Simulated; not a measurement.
# NiTl2S4, HSE06: a self-consistent calculation at fixed positions

Program: an electronic-structure code (development build), plane waves with its own PAW datasets. The cell is a known structure type with other elements put in, then strained and with its atoms displaced. It was generated, and needn't be a real material.

## Input

Lengths are in Å, energies in eV and positions fractional. Keys for the starting density, mixing and convergence are left out.

```yaml
crystal:
  lattice:
    - [3.899217, 0.021565, -0.024557]
    - [-1.930932, 3.287804, 0.021372]
    - [-0.081023, 0.034646, 12.729116]
  atoms:
    - { symbol: Ni, position: [0.981553, 0.958676, 0.499659] }
    - { symbol: Tl, position: [0.337035, 0.663154, 0.210187] }
    - { symbol: Tl, position: [0.707609, 0.377604, 0.803117] }
    - { symbol: S, position: [0.36274, 0.658573, 0.858131] }
    - { symbol: S, position: [0.641042, 0.328771, 0.137015] }
    - { symbol: S, position: [0.361209, 0.69031, 0.384782] }
    - { symbol: S, position: [0.65086, 0.346322, 0.602429] }
kpoints:
  mp_grid: { grid: [3, 4, 1], shift: [0, 0, 0] }
magnetization:
  spin_polarized: false
scf:
  occupations: { method: fermi_dirac }
hamiltonian:
  pseudopotentials: { kind: paw }
  xc: hse06
basis:
  ecutwfc: 420
```

## Result

The hybrid ran on the mesh above. Its free energy and density were then corrected to a 5×6×2 mesh, by adding the change that a PBE run showed between the two meshes.

- Free energy: -32340.9578 eV per cell, -4620.1368 eV per atom (its zero depends on the PAW datasets)
- Valence electrons: 68
- k-points at the start of the run: 7
- Spin: not polarised

Electrons near each atom are the smooth valence density's integral over a sphere (radii in Å: Ni 1.38, Tl 1.40, S 1.32). The spheres may overlap, only waves up to 11 Å⁻¹ are summed, and the values aren't ionic charges.

| Atom | Electrons |
|---|---|
| Ni 1 | 17.08 |
| Tl 2 | 11.70 |
| Tl 3 | 11.65 |
| S 4 | 5.67 |
| S 5 | 5.53 |
| S 6 | 5.41 |
| S 7 | 5.22 |

Long-wave Fourier components of the smooth valence density, as its integral over the cell times exp(-iG·r), in electrons:

| h k l | d, Å | Re | Im |
|---|---|---|---|
| 0 0 1 | 12.728 | -12.1 | -0.61 |
| 0 0 2 | 6.364 | -1.21 | 1.66 |
| 0 0 3 | 4.243 | -32.3 | 1.75 |
| 1 0 0 | 3.373 | 0.12 | 2.69 |
| 1 -1 0 | 3.340 | 2.13 | -1.99 |
| 0 1 0 | 3.298 | -1.75 | 5.01 |
| 1 0 -1 | 3.267 | -2.91 | -3.03 |
| 1 0 1 | 3.254 | -27.7 | 1.03 |
| 1 -1 -1 | 3.242 | -26.8 | 1.30 |
| 1 -1 1 | 3.220 | -3.84 | 2.23 |
| 0 1 1 | 3.197 | -5.78 | -5.76 |
| 0 1 -1 | 3.189 | -26.1 | -2.17 |
| 0 0 4 | 3.182 | 8.88 | -2.04 |
| 1 0 -2 | 2.990 | 17.0 | 1.60 |

This state isn't known to be the ground state.
